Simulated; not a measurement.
# Ga2H2Sn2Ba2, r2SCAN: a self-consistent calculation at fixed positions

Program: an electronic-structure code (development build), plane waves with its own PAW datasets. The cell is a slab in vacuum. It was generated, and needn't be a real material.

## Input

Lengths are in Å, energies in eV and positions fractional. Keys for the starting density, mixing and convergence are left out.

```yaml
crystal:
  lattice:
    - [5.398453, 0.0, 0.0]
    - [0.123972, 4.771294, 0.0]
    - [0.0, 0.0, 20.552831]
  atoms:
    - { symbol: Ga, position: [0.586555, 0.286338, 0.163731] }
    - { symbol: Ga, position: [0.573594, 0.820376, 0.358092] }
    - { symbol: H, position: [0.90449, 0.281362, 0.162567] }
    - { symbol: H, position: [0.898096, 0.817467, 0.355877] }
    - { symbol: Sn, position: [0.453179, 0.252035, 0.032756] }
    - { symbol: Sn, position: [0.455533, 0.793763, 0.226545] }
    - { symbol: Ba, position: [0.995503, 0.774619, 0.097773] }
    - { symbol: Ba, position: [0.993276, 0.306842, 0.292463] }
kpoints:
  mp_grid: { grid: [4, 4, 1], shift: [0.0, 0.0, 0.0] }
magnetization:
  spin_polarized: false
scf:
  occupations: { method: fermi_dirac }
  lower_state_search: "off"
hamiltonian:
  pseudopotentials: { kind: paw }
  xc: r2scan
basis:
  ecutwfc: 500
```

## Result

- Free energy: -31619.8746 eV per cell, -3952.4843 eV per atom (its zero depends on the PAW datasets)
- Energy extrapolated to zero smearing: -31619.7892 eV per cell
- Valence electrons: 76
- k-points at the start of the run: 10
- Spin: not polarised

Electrons near each atom are the smooth valence density's integral over a sphere (radii in Å: Ga 1.40, H 0.66, Sn 1.40, Ba 1.40). The spheres may overlap, only waves up to 11 Å⁻¹ are summed, and the values aren't ionic charges.

| Atom | Electrons |
|---|---|
| Ga 1 | 12.04 |
| Ga 2 | 11.82 |
| H 3 | 0.67 |
| H 4 | 0.66 |
| Sn 5 | 12.10 |
| Sn 6 | 12.28 |
| Ba 7 | 7.32 |
| Ba 8 | 7.31 |

Long-wave Fourier components of the smooth valence density, as the integral over the cell of the density times exp(-iG·r), in electrons:

| h k l | d, Å | Re | Im |
|---|---|---|---|
| 0 0 1 | 20.553 | 19.4 | -54.1 |
| 0 0 2 | 10.276 | -14.4 | -11.8 |
| 0 0 3 | 6.851 | 6.79 | -4.44 |
| 1 0 0 | 5.397 | -27.2 | 5.88 |
| 1 0 1 | 5.220 | -1.02 | 14.1 |
| 1 0 -1 | 5.220 | -13.7 | -21.7 |
| 0 0 4 | 5.138 | -2.57 | -6.74 |
| 1 0 2 | 4.778 | 1.31 | -0.89 |
| 1 0 -2 | 4.778 | 5.12 | -7.62 |
| 0 1 0 | 4.771 | 4.17 | -0.81 |
| 0 1 1 | 4.648 | 1.76 | -18.8 |
| 0 1 -1 | 4.648 | -7.73 | -12.5 |
| 0 1 2 | 4.328 | -14.4 | -5.47 |
| 0 1 -2 | 4.328 | 13.0 | -14.7 |

This state isn't known to be the ground state.
